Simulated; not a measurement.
# N4S4C4Nd2, r2SCAN: a self-consistent calculation at fixed positions

Program: an electronic-structure code (development build), plane waves with its own PAW datasets. The cell is a known structure type with other elements put in, at an estimated volume. It was generated, and needn't be a real material.

## Input

Lengths are in Å, energies in eV and positions fractional. Keys for the starting density, mixing and convergence are left out.

```yaml
crystal:
  lattice:
    - [4.816052, 3.249717, 0.0]
    - [4.816052, -3.249717, 0.0]
    - [0.221215, 0.0, -8.019935]
  atoms:
    - { symbol: "N", position: [0.7179, 0.1629, 0.4466] }
    - { symbol: "N", position: [0.8371, 0.2821, 0.0534] }
    - { symbol: "N", position: [0.2821, 0.8371, 0.5534] }
    - { symbol: "N", position: [0.1629, 0.7179, 0.9466] }
    - { symbol: S, position: [0.2408, 0.3502, 0.3258] }
    - { symbol: S, position: [0.6498, 0.7592, 0.1742] }
    - { symbol: S, position: [0.7592, 0.6498, 0.6742] }
    - { symbol: S, position: [0.3502, 0.2408, 0.8258] }
    - { symbol: C, position: [0.5194, 0.2444, 0.398] }
    - { symbol: C, position: [0.7556, 0.4806, 0.102] }
    - { symbol: C, position: [0.4806, 0.7556, 0.602] }
    - { symbol: C, position: [0.2444, 0.5194, 0.898] }
    - { symbol: Nd, position: [0.09767, 0.90233, 0.25] }
    - { symbol: Nd, position: [0.90233, 0.09767, 0.75] }
kpoints:
  mp_grid: { grid: [4, 4, 3], shift: [0.0, 0.0, 0.5] }
magnetization:
  spin_polarized: false
scf:
  occupations: { method: gaussian, width: 0.01 }
  lower_state_search: standard
hamiltonian:
  pseudopotentials: { kind: paw }
  xc: r2scan
basis:
  ecutwfc: 500
```

## Result

- Free energy: -20859.3737 eV per cell, -1489.9553 eV per atom (its zero depends on the PAW datasets)
- Energy extrapolated to zero smearing: -20859.3718 eV per cell
- Valence electrons: 88
- k-points at the start of the run: 26 (the crystal's symmetry wasn't imposed)
- Spin: not polarised

Electrons near each atom are the smooth valence density's integral over a sphere (radii in Å: N 1.02, S 1.32, C 1.06, Nd 1.40). The spheres may overlap, only waves up to 11 Å⁻¹ are summed, and the values aren't ionic charges.

| Atom | Electrons |
|---|---|
| N 1 | 5.45 |
| N 2 | 5.45 |
| N 3 | 5.45 |
| N 4 | 5.45 |
| S 5 | 5.74 |
| S 6 | 5.74 |
| S 7 | 5.74 |
| S 8 | 5.74 |
| C 9 | 4.99 |
| C 10 | 4.99 |
| C 11 | 4.99 |
| C 12 | 4.99 |
| Nd 13 | 11.48 |
| Nd 14 | 11.48 |

Long-wave Fourier components of the smooth valence density, as its integral over the cell times exp(-iG·r), in electrons:

| h k l | d, Å | Re | Im |
|---|---|---|---|
| 0 1 0 | 5.387 | 8.98 | 0.00 |
| 1 0 0 | 5.387 | 8.98 | 0.00 |
| 1 1 0 | 4.814 | 19.1 | 0.00 |
| 0 1 1 | 4.504 | -4.88 | 0.00 |
| 1 0 1 | 4.504 | 4.91 | 0.00 |
| 0 1 -1 | 4.440 | -11.4 | 0.00 |
| 1 0 -1 | 4.440 | 11.4 | 0.00 |
| 0 0 2 | 4.010 | -10.1 | 0.00 |
| 1 -1 0 | 3.250 | -0.93 | 0.00 |
| 0 1 2 | 3.241 | 2.70 | 0.00 |
| 1 0 2 | 3.241 | 2.70 | 0.00 |
| 0 1 -2 | 3.193 | -21.1 | 0.00 |
| 1 0 -2 | 3.193 | -21.1 | 0.00 |
| 1 1 2 | 3.124 | -19.7 | 0.00 |

This state isn't known to be the ground state.
